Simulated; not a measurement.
# B7As7Ga4Ni8Hf4, a composed functional: a self-consistent calculation at fixed positions

Program: an electronic-structure code (development build), plane waves with its own PAW datasets. The cell is a stack of two films. It was generated, and needn't be a real material.

## Input

Lengths are in Å, energies in eV and positions fractional. Keys for the starting density, mixing and convergence are left out.

```yaml
crystal:
  lattice:
    - [3.912246, 0.026023, -0.01744]
    - [1.97866, 3.378404, 0.02433]
    - [-0.151041, 0.330514, 33.89731]
  atoms:
    - { symbol: B, position: [0.133576, 0.262835, 0.050329] }
    - { symbol: B, position: [0.486196, 0.612077, 0.117062] }
    - { symbol: B, position: [0.83419, 0.94921, 0.186361] }
    - { symbol: B, position: [0.144437, 0.297096, 0.255886] }
    - { symbol: B, position: [0.454611, 0.652566, 0.321278] }
    - { symbol: B, position: [0.832869, 0.953809, 0.387334] }
    - { symbol: B, position: [0.146585, 0.321559, 0.455572] }
    - { symbol: As, position: [0.492496, 0.624529, 0.018952] }
    - { symbol: As, position: [0.792346, 0.964879, 0.083255] }
    - { symbol: As, position: [0.184065, 0.297854, 0.152678] }
    - { symbol: As, position: [0.493955, 0.61684, 0.222046] }
    - { symbol: As, position: [0.766039, 0.999584, 0.288609] }
    - { symbol: As, position: [0.135189, 0.326533, 0.352454] }
    - { symbol: As, position: [0.483093, 0.617058, 0.421276] }
    - { symbol: Ga, position: [0.115605, 0.389587, 0.562515] }
    - { symbol: Ga, position: [0.774954, 0.064136, 0.68907] }
    - { symbol: Ga, position: [0.430572, 0.743122, 0.816583] }
    - { symbol: Ga, position: [0.140308, 0.416425, 0.941531] }
    - { symbol: Ni, position: [0.463009, 0.734564, 0.527799] }
    - { symbol: Ni, position: [0.143595, 0.376841, 0.658621] }
    - { symbol: Ni, position: [0.826068, 0.044689, 0.785296] }
    - { symbol: Ni, position: [0.466837, 0.711053, 0.911875] }
    - { symbol: Ni, position: [0.751983, 0.085778, 0.592269] }
    - { symbol: Ni, position: [0.461481, 0.728468, 0.719991] }
    - { symbol: Ni, position: [0.124377, 0.401396, 0.848906] }
    - { symbol: Ni, position: [0.794762, 0.035465, 0.975066] }
    - { symbol: Hf, position: [0.786035, 0.053564, 0.499334] }
    - { symbol: Hf, position: [0.447552, 0.735188, 0.62479] }
    - { symbol: Hf, position: [0.123834, 0.395542, 0.75585] }
    - { symbol: Hf, position: [0.785802, 0.072815, 0.882452] }
kpoints:
  mp_grid: { grid: [5, 5, 1], shift: [0.0, 0.5, 0.5] }
magnetization:
  spin_polarized: false
scf:
  occupations: { method: fermi_dirac }
  lower_state_search: "off"
hamiltonian:
  pseudopotentials: { kind: paw }
  xc:
    exchange: { pbe: { weight: 1.0, kappa: 0.583, mu: 0.1628 } }
    correlation: pbesol
basis:
  ecutwfc: 420
```

## Result

- Free energy: -159079.2419 eV per cell, -5302.6414 eV per atom (its zero depends on the PAW datasets)
- Energy extrapolated to zero smearing: -159078.9696 eV per cell
- Valence electrons: 426
- k-points at the start of the run: 13
- Spin: not polarised

Electrons near each atom are the smooth valence density's integral over a sphere (radii in Å: B 1.15, As 1.40, Ga 1.40, Ni 1.38, Hf 1.40). The spheres may overlap, only waves up to 11 Å⁻¹ are summed, and the values aren't ionic charges.

| Atom | Electrons |
|---|---|
| B 1 | 2.32 |
| B 2 | 2.28 |
| B 3 | 2.26 |
| B 4 | 2.31 |
| B 5 | 2.33 |
| B 6 | 2.28 |
| B 7 | 2.34 |
| As 8 | 13.87 |
| As 9 | 13.86 |
| As 10 | 13.83 |
| As 11 | 13.83 |
| As 12 | 13.88 |
| As 13 | 13.89 |
| As 14 | 13.84 |
| Ga 15 | 12.33 |
| Ga 16 | 12.32 |
| Ga 17 | 12.35 |
| Ga 18 | 12.29 |
| Ni 19 | 18.03 |
| Ni 20 | 17.93 |
| Ni 21 | 18.06 |
| Ni 22 | 18.05 |
| Ni 23 | 17.99 |
| Ni 24 | 17.89 |
| Ni 25 | 17.95 |
| Ni 26 | 17.51 |
| Hf 27 | 24.07 |
| Hf 28 | 24.25 |
| Hf 29 | 24.26 |
| Hf 30 | 24.33 |

Long-wave Fourier components of the smooth valence density, as its integral over the cell times exp(-iG·r), in electrons:

| h k l | d, Å | Re | Im |
|---|---|---|---|
| 0 0 1 | 33.891 | -9.06 | 101 |
| 0 0 2 | 16.946 | -1.08 | 1.22 |
| 0 0 3 | 11.297 | -9.73 | 33.0 |
| 0 0 4 | 8.473 | -1.23 | -4.76 |
| 0 0 5 | 6.778 | -13.2 | 13.9 |
| 0 0 6 | 5.649 | -3.40 | -2.41 |
| 0 0 7 | 4.842 | -18.8 | -14.6 |
| 0 0 8 | 4.236 | 37.4 | -15.9 |
| 0 0 9 | 3.766 | -3.23 | 27.3 |
| 1 1 0 | 3.402 | 18.2 | 14.9 |
| 0 0 10 | 3.389 | 13.9 | -3.99 |
| 1 1 1 | 3.386 | -1.32 | 16.4 |
| 1 1 -1 | 3.384 | -3.27 | 16.9 |
| 0 1 0 | 3.365 | 10.9 | 0.51 |

This state isn't known to be the ground state.
